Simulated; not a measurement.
# NiMo2Si2, r2SCAN: a self-consistent calculation at fixed positions

Program: an electronic-structure code (development build), plane waves with its own PAW datasets. The cell is a known structure type with other elements put in, at an estimated volume. It was generated, and needn't be a real material.

## Input

Lengths are in Å, energies in eV and positions fractional. Keys for the starting density, mixing and convergence are left out.

```yaml
crystal:
  lattice:
    - [0.0, 0.0, 3.494593]
    - [3.884712, -2.500062, 1.747296]
    - [3.884712, 2.500062, -1.747296]
  atoms:
    - { symbol: Ni, position: [0.0, 0.0, 0.0] }
    - { symbol: Mo, position: [0.5, 0.7, 0.7] }
    - { symbol: Mo, position: [0.5, 0.3, 0.3] }
    - { symbol: Si, position: [0.8, 0.7, 0.3] }
    - { symbol: Si, position: [0.2, 0.3, 0.7] }
kpoints:
  mp_grid: { grid: [6, 4, 4], shift: [0.5, 0.5, 0.5] }
magnetization:
  spin_polarized: false
scf:
  occupations: { method: fermi_dirac }
  lower_state_search: "off"
hamiltonian:
  pseudopotentials: { kind: paw }
  xc: r2scan
basis:
  ecutwfc: 500
```

## Result

- Free energy: -17059.4455 eV per cell, -3411.8891 eV per atom (its zero depends on the PAW datasets)
- Energy extrapolated to zero smearing: -17059.4023 eV per cell
- Valence electrons: 54
- k-points at the start of the run: 30
- Spin: not polarised

Electrons near each atom are the smooth valence density's integral over a sphere (radii in Å: Ni 1.38, Mo 1.40, Si 1.40). The spheres may overlap, only waves up to 11 Å⁻¹ are summed, and the values aren't ionic charges.

| Atom | Electrons |
|---|---|
| Ni 1 | 18.15 |
| Mo 2 | 12.63 |
| Mo 3 | 12.63 |
| Si 4 | 4.38 |
| Si 5 | 4.38 |

Long-wave Fourier components of the smooth valence density, as its integral over the cell times exp(-iG·r), in electrons:

| h k l | d, Å | Re | Im |
|---|---|---|---|
| 0 0 1 | 4.205 | 7.86 | 0.00 |
| 0 1 0 | 4.205 | 7.86 | 0.00 |
| 0 1 1 | 3.885 | 3.35 | 0.00 |
| 1 0 -1 | 3.187 | 16.5 | 0.00 |
| 1 1 0 | 3.187 | 16.5 | 0.00 |
| 1 0 0 | 2.864 | -0.60 | 0.00 |
| 1 1 -1 | 2.864 | -0.60 | 0.00 |
| 0 1 -1 | 2.500 | 23.8 | 0.00 |
| 1 0 -2 | 2.305 | 20.8 | 0.00 |
| 1 1 1 | 2.305 | 20.8 | 0.00 |
| 1 2 0 | 2.305 | 20.8 | 0.00 |
| 1 -1 -1 | 2.305 | 20.8 | 0.00 |
| 0 1 2 | 2.300 | 20.2 | 0.00 |
| 0 2 1 | 2.300 | 20.2 | 0.00 |

This state isn't known to be the ground state.
